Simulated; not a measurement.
# Ba2ReP6Mg, PBE: a self-consistent calculation at fixed positions

Program: an electronic-structure code (development build), plane waves with its own PAW datasets. The cell is a known structure type with other elements put in, at an estimated volume. It was generated, and needn't be a real material.

## Input

Lengths are in Å, energies in eV and positions fractional. Keys for the starting density, mixing and convergence are left out.

```yaml
crystal:
  lattice:
    - [0.0, 4.507516, 4.507516]
    - [4.507516, 0.0, 4.507516]
    - [4.507516, 4.507516, 0.0]
  atoms:
    - { symbol: Ba, position: [0.25, 0.25, 0.25] }
    - { symbol: Ba, position: [0.75, 0.75, 0.75] }
    - { symbol: Re, position: [0.0, 0.0, 0.0] }
    - { symbol: P, position: [0.7575, 0.2425, 0.2425] }
    - { symbol: P, position: [0.2425, 0.7575, 0.2425] }
    - { symbol: P, position: [0.2425, 0.7575, 0.7575] }
    - { symbol: P, position: [0.7575, 0.2425, 0.7575] }
    - { symbol: P, position: [0.2425, 0.2425, 0.7575] }
    - { symbol: P, position: [0.7575, 0.7575, 0.2425] }
    - { symbol: Mg, position: [0.5, 0.5, 0.5] }
kpoints:
  mp_grid: { grid: [4, 4, 4], shift: [0.0, 0.0, 0.0] }
magnetization:
  spin_polarized: false
scf:
  occupations: { method: fermi_dirac }
  lower_state_search: "off"
hamiltonian:
  pseudopotentials: { kind: paw }
  xc: pbe
basis:
  ecutwfc: 420
```

## Result

- Free energy: -29223.8936 eV per cell, -2922.3894 eV per atom (its zero depends on the PAW datasets)
- Energy extrapolated to zero smearing: -29223.7816 eV per cell
- Valence electrons: 75
- k-points at the start of the run: 8
- Spin: not polarised

Electrons near each atom are the smooth valence density's integral over a sphere (radii in Å: Ba 1.40, Re 1.40, P 1.39, Mg 1.40). The spheres may overlap, only waves up to 11 Å⁻¹ are summed, and the values aren't ionic charges.

| Atom | Electrons |
|---|---|
| Ba 1 | 7.48 |
| Ba 2 | 7.48 |
| Re 3 | 14.94 |
| P 4 | 4.81 |
| P 5 | 4.81 |
| P 6 | 4.81 |
| P 7 | 4.81 |
| P 8 | 4.81 |
| P 9 | 4.81 |
| Mg 10 | 9.93 |

Long-wave Fourier components of the smooth valence density, as its integral over the cell times exp(-iG·r), in electrons:

| h k l | d, Å | Re | Im |
|---|---|---|---|
| 0 0 1 | 5.205 | 4.37 | 0.00 |
| 0 1 0 | 5.205 | 4.37 | 0.00 |
| 1 0 0 | 5.205 | 4.37 | 0.00 |
| 1 1 1 | 5.205 | 4.37 | 0.00 |
| 0 1 1 | 4.508 | 14.2 | 0.00 |
| 1 0 1 | 4.508 | 14.2 | 0.00 |
| 1 1 0 | 4.508 | 14.2 | 0.00 |
| 1 2 1 | 3.187 | 19.7 | 0.00 |
| 2 1 1 | 3.187 | 19.7 | 0.00 |
| 0 1 -1 | 3.187 | 19.7 | 0.00 |
| 1 0 -1 | 3.187 | 19.7 | 0.00 |
| 1 1 2 | 3.187 | 19.7 | 0.00 |
| 1 -1 0 | 3.187 | 19.7 | 0.00 |
| 0 1 2 | 2.718 | 0.53 | 0.00 |

This state isn't known to be the ground state.
